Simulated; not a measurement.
# F4Ge, PBE: a self-consistent calculation at fixed positions

Program: an electronic-structure code (development build), plane waves with its own PAW datasets. The cell is strained, with displaced atoms. It was generated, and needn't be a real material.

## Input

Lengths are in Å, energies in eV and positions fractional. Keys for the starting density, mixing and convergence are left out.

```yaml
crystal:
  lattice:
    - [-2.795289, 2.84129, 2.793929]
    - [2.679715, -2.836774, 2.673839]
    - [2.827225, 2.868709, -2.789413]
  atoms:
    - { symbol: F, position: [0.374898, 0.368292, 0.35456] }
    - { symbol: F, position: [0.648382, 0.002574, 0.042219] }
    - { symbol: F, position: [0.967187, 0.984805, 0.64384] }
    - { symbol: F, position: [0.993634, 0.652178, 0.979367] }
    - { symbol: Ge, position: [0.979206, 1.5e-05, 0.97584] }
kpoints:
  mp_grid: { grid: [5, 5, 5], shift: [0.0, 0.5, 0.0] }
magnetization:
  spin_polarized: false
scf:
  occupations: { method: fermi_dirac }
  lower_state_search: "off"
hamiltonian:
  pseudopotentials: { kind: paw }
  xc: pbe
basis:
  ecutwfc: 420
```

## Result

- Free energy: -7528.5336 eV per cell, -1505.7067 eV per atom (its zero depends on the PAW datasets)
- Energy extrapolated to zero smearing: -7528.5336 eV per cell
- Valence electrons: 42
- k-points at the start of the run: 63
- Spin: not polarised

Electrons near each atom are the smooth valence density's integral over a sphere (radii in Å: F 0.96, Ge 1.40). The spheres may overlap, only waves up to 11 Å⁻¹ are summed, and the values aren't ionic charges.

| Atom | Electrons |
|---|---|
| F 1 | 6.67 |
| F 2 | 6.71 |
| F 3 | 6.84 |
| F 4 | 6.77 |
| Ge 5 | 15.58 |

Long-wave Fourier components of the smooth valence density, as its integral over the cell times exp(-iG·r), in electrons:

| h k l | d, Å | Re | Im |
|---|---|---|---|
| 0 0 1 | 3.985 | 14.9 | 0.70 |
| 1 0 -1 | 3.962 | 15.2 | -3.22 |
| 1 0 0 | 3.952 | 14.6 | 3.43 |
| 0 1 -1 | 3.944 | 16.3 | -0.31 |
| 1 -1 0 | 3.940 | 15.6 | 1.50 |
| 0 1 0 | 3.798 | 14.9 | 0.96 |
| 1 -1 1 | 2.855 | -2.53 | 2.36 |
| 1 -1 -1 | 2.752 | -4.14 | -1.19 |
| 1 1 -1 | 2.732 | -3.33 | -0.59 |
| 0 1 -2 | 2.324 | 6.22 | 12.4 |
| 2 -1 0 | 2.309 | 5.30 | -7.98 |
| 1 0 -2 | 2.298 | 3.98 | 7.54 |
| 1 0 1 | 2.292 | 6.54 | 14.8 |
| 1 1 -2 | 2.285 | 4.15 | 7.65 |

This state isn't known to be the ground state.
